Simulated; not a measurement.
# Ti4Zr2, HSE06: a self-consistent calculation at fixed positions

Program: an electronic-structure code (development build), plane waves with its own PAW datasets. The cell is a known structure type with other elements put in, then strained and with its atoms displaced. It was generated, and needn't be a real material.

## Input

Lengths are in Å, energies in eV and positions fractional. Keys for the starting density, mixing and convergence are left out.

```yaml
crystal:
  lattice:
    - [-5.0e-06, 3.765011, 3.795661]
    - [3.764501, 0.003875, 3.791781]
    - [3.768968, 3.765597, -0.000591]
  atoms:
    - { symbol: Ti, position: [0.671718, 0.595228, 0.603295] }
    - { symbol: Ti, position: [0.145477, 0.561312, 0.692079] }
    - { symbol: Ti, position: [0.644379, 0.594469, 0.139408] }
    - { symbol: Ti, position: [0.644657, 0.068705, 0.653553] }
    - { symbol: Zr, position: [0.996191, 0.925241, 0.050158] }
    - { symbol: Zr, position: [0.266835, 0.210944, 0.236393] }
kpoints:
  mp_grid: { grid: [3, 3, 3], shift: [0, 0, 0] }
magnetization:
  spin_polarized: false
scf:
  occupations: { method: fermi_dirac, width: 0.0879 }
hamiltonian:
  pseudopotentials: { kind: paw }
  xc: hse06
basis:
  ecutwfc: 420
```

## Result

The hybrid ran on the mesh above. Its free energy and density were then corrected to a 4×4×4 mesh, by adding the change that a PBE run showed between the two meshes.

- Free energy: -18365.8199 eV per cell, -3060.9700 eV per atom (its zero depends on the PAW datasets)
- Valence electrons: 72
- k-points at the start of the run: 14
- Spin: not polarised

Electrons near each atom are the smooth valence density's integral over a sphere (radii in Å: Ti 1.40, Zr 1.40). The spheres may overlap, only waves up to 11 Å⁻¹ are summed, and the values aren't ionic charges.

| Atom | Electrons |
|---|---|
| Ti 1 | 11.16 |
| Ti 2 | 11.16 |
| Ti 3 | 11.18 |
| Ti 4 | 11.13 |
| Zr 5 | 10.08 |
| Zr 6 | 10.07 |

Long-wave Fourier components of the smooth valence density, as its integral over the cell times exp(-iG·r), in electrons:

| h k l | d, Å | Re | Im |
|---|---|---|---|
| 0 0 1 | 4.361 | -1.31 | 3.81 |
| 1 1 1 | 4.360 | -7.68 | -2.33 |
| 1 0 0 | 4.360 | -2.60 | 7.36 |
| 0 1 0 | 4.354 | -6.02 | 5.73 |
| 1 1 0 | 3.794 | -5.50 | 2.07 |
| 0 1 1 | 3.767 | 0.51 | -1.01 |
| 1 0 1 | 3.763 | 2.11 | -2.99 |
| 1 0 -1 | 2.675 | 9.50 | -3.35 |
| 2 1 1 | 2.673 | 10.4 | 3.62 |
| 1 2 1 | 2.671 | 9.00 | 4.09 |
| 0 1 -1 | 2.671 | 7.72 | 4.40 |
| 1 1 2 | 2.664 | 8.92 | -3.90 |
| 1 -1 0 | 2.661 | 9.88 | -2.69 |
| 2 1 0 | 2.286 | 12.4 | 11.9 |

This state isn't known to be the ground state.
